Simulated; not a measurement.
# Ge, r2SCAN: a self-consistent calculation at fixed positions

Program: an electronic-structure code (development build), plane waves with its own PAW datasets. The system is an isolated atom, molecule or cluster in a periodic box.

## Input

Lengths are in Å, energies in eV and positions fractional. Keys for the starting density, mixing and convergence are left out.

```yaml
crystal:
  lattice:
    - [11.519311, 0.0, 0.0]
    - [0.0, 11.413797, 0.0]
    - [0.0, 0.0, 9.238288]
  atoms:
    - { symbol: Ge, position: [0.906841, 0.814484, 0.474172] }
kpoints:
  mp_grid: { grid: [1, 1, 1], shift: [0.0, 0.0, 0.0] }
magnetization:
  spin_polarized: false
scf:
  occupations: { method: methfessel_paxton, width: 0.0535 }
  lower_state_search: "off"
hamiltonian:
  pseudopotentials: { kind: paw }
  xc: r2scan
basis:
  ecutwfc: 500
```

## Result

- Free energy: -4297.8393 eV per cell, -4297.8393 eV per atom (its zero depends on the PAW datasets)
- Energy extrapolated to zero smearing: -4297.8293 eV per cell
- Valence electrons: 14
- k-points at the start of the run: 1
- Spin: not polarised

Electrons near each atom are the smooth valence density's integral over a sphere (radii in Å: Ge 1.40). The spheres may overlap, only waves up to 11 Å⁻¹ are summed, and the values aren't ionic charges.

| Atom | Electrons |
|---|---|
| Ge 1 | 12.31 |

Long-wave Fourier components of the smooth valence density, as its integral over the cell times exp(-iG·r), in electrons:

| h k l | d, Å | Re | Im |
|---|---|---|---|
| 1 0 0 | 11.519 | 11.3 | 7.46 |
| 0 1 0 | 11.414 | 5.32 | 12.4 |
| 0 0 1 | 9.238 | -13.1 | -2.14 |
| 1 1 0 | 8.108 | -2.34 | 12.8 |
| 1 -1 0 | 8.108 | 10.9 | -7.15 |
| 1 0 1 | 7.207 | -9.41 | -8.72 |
| 1 0 -1 | 7.207 | -11.7 | -5.27 |
| 0 1 1 | 7.181 | -3.08 | -12.4 |
| 0 1 -1 | 7.181 | -6.89 | -10.8 |
| 1 1 1 | 6.094 | 4.18 | -11.7 |
| 1 1 -1 | 6.094 | 0.22 | -12.4 |
| 1 -1 1 | 6.094 | -11.4 | 5.05 |
| 1 -1 -1 | 6.094 | -9.16 | 8.41 |
| 2 0 0 | 5.760 | 4.78 | 11.3 |

This state isn't known to be the ground state.
